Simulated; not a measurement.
# NbO6GdK2, PBE +U: a self-consistent calculation at fixed positions

Program: an electronic-structure code (development build), plane waves with its own PAW datasets. The cell is a known structure type with other elements put in, then strained and with its atoms displaced. It was generated, and needn't be a real material.

## Input

Lengths are in Å, energies in eV and positions fractional. Keys for the starting density, mixing and convergence are left out.

```yaml
crystal:
  lattice:
    - [0.024572, 6.095237, -0.059834]
    - [6.132964, 0.024572, -0.028203]
    - [3.098797, 3.102397, -4.38386]
  atoms:
    - { symbol: Nb, position: [0.47652, 0.48236, 0.013996], spin: 1.0 }
    - { symbol: O, position: [0.289102, 0.273464, 0.45542], spin: 0.0 }
    - { symbol: O, position: [0.746728, 0.709824, 0.533751], spin: 0.0 }
    - { symbol: Gd, position: [0.014761, 0.996369, 0.988938], spin: 7.0 }
    - { symbol: O, position: [0.309334, 0.237522, 0.004527], spin: 0.0 }
    - { symbol: O, position: [0.23175, 0.693338, 0.003123], spin: 0.0 }
    - { symbol: O, position: [0.702926, 0.766974, 0.999569], spin: 0.0 }
    - { symbol: O, position: [0.745124, 0.302406, 0.989372], spin: 0.0 }
    - { symbol: K, position: [0.725406, 0.25234, 0.522868], spin: 0.0 }
    - { symbol: K, position: [0.250675, 0.747953, 0.502894], spin: 0.0 }
kpoints:
  mp_grid: { grid: [4, 4, 4], shift: [0.5, 0.0, 0.5] }
magnetization:
  spin_polarized: true
scf:
  occupations: { method: fermi_dirac }
hamiltonian:
  pseudopotentials: { kind: paw }
  xc: pbe
  hubbard:
    projectors: all-electron-ortho-atomic
    sites:
      - { species: Gd, l: f, u_eff: 7.33 }
      - { species: Nb, l: d, u_eff: 1.35 }
      - { species: O, l: p, u_eff: 0.0 }
    v: [{ species: [Gd, O], l: [f, p], v: 0.37, r_cut: 2.717 }]
basis:
  ecutwfc: 420
```

## Result

- Free energy: -20370.1117 eV per cell, -2037.0112 eV per atom (its zero depends on the PAW datasets)
- Energy extrapolated to zero smearing: -20370.0349 eV per cell
- Valence electrons: 85
- k-points at the start of the run: 32
- Spin: collinear
- Total spin moment of the cell: about 5.0 μB

Electrons near each atom are the smooth valence density's integral over a sphere (radii in Å: Nb 1.40, O 0.95, Gd 1.40, K 1.40). The spheres may overlap, only waves up to 11 Å⁻¹ are summed, and the values aren't ionic charges. The spin moments are the program's own, from other spheres that don't overlap.

| Atom | Electrons | Spin moment, μB |
|---|---|---|
| Nb 1 | 12.11 | 0.04 |
| O 2 | 5.67 | -0.20 |
| O 3 | 5.55 | -0.46 |
| Gd 4 | 15.70 | 6.85 |
| O 5 | 5.71 | -0.15 |
| O 6 | 5.66 | -0.18 |
| O 7 | 5.52 | -0.51 |
| O 8 | 5.59 | -0.41 |
| K 9 | 7.85 | 0.00 |
| K 10 | 7.84 | 0.00 |

Long-wave Fourier components of the smooth valence density, as its integral over the cell times exp(-iG·r), in electrons:

| h k l | d, Å | Re | Im |
|---|---|---|---|
| 1 0 1 | 5.034 | -0.37 | -0.65 |
| 0 1 1 | 5.030 | 2.54 | 0.85 |
| 0 1 0 | 4.987 | -0.60 | -0.93 |
| 1 0 0 | 4.942 | -1.23 | -2.54 |
| 1 1 1 | 4.340 | 19.3 | 3.14 |
| 0 0 1 | 4.339 | 20.1 | 0.94 |
| 1 -1 0 | 4.306 | 19.1 | -4.80 |
| 1 1 2 | 3.100 | 18.6 | 2.22 |
| 1 -1 1 | 3.068 | 18.6 | -0.79 |
| 0 2 1 | 3.066 | 20.1 | 2.51 |
| 2 0 1 | 3.047 | 20.1 | -1.72 |
| 1 -1 -1 | 3.045 | 17.8 | 1.86 |
| 1 1 0 | 3.038 | 18.1 | 3.52 |
| 1 0 2 | 2.633 | 3.56 | 0.50 |

This state isn't known to be the ground state.
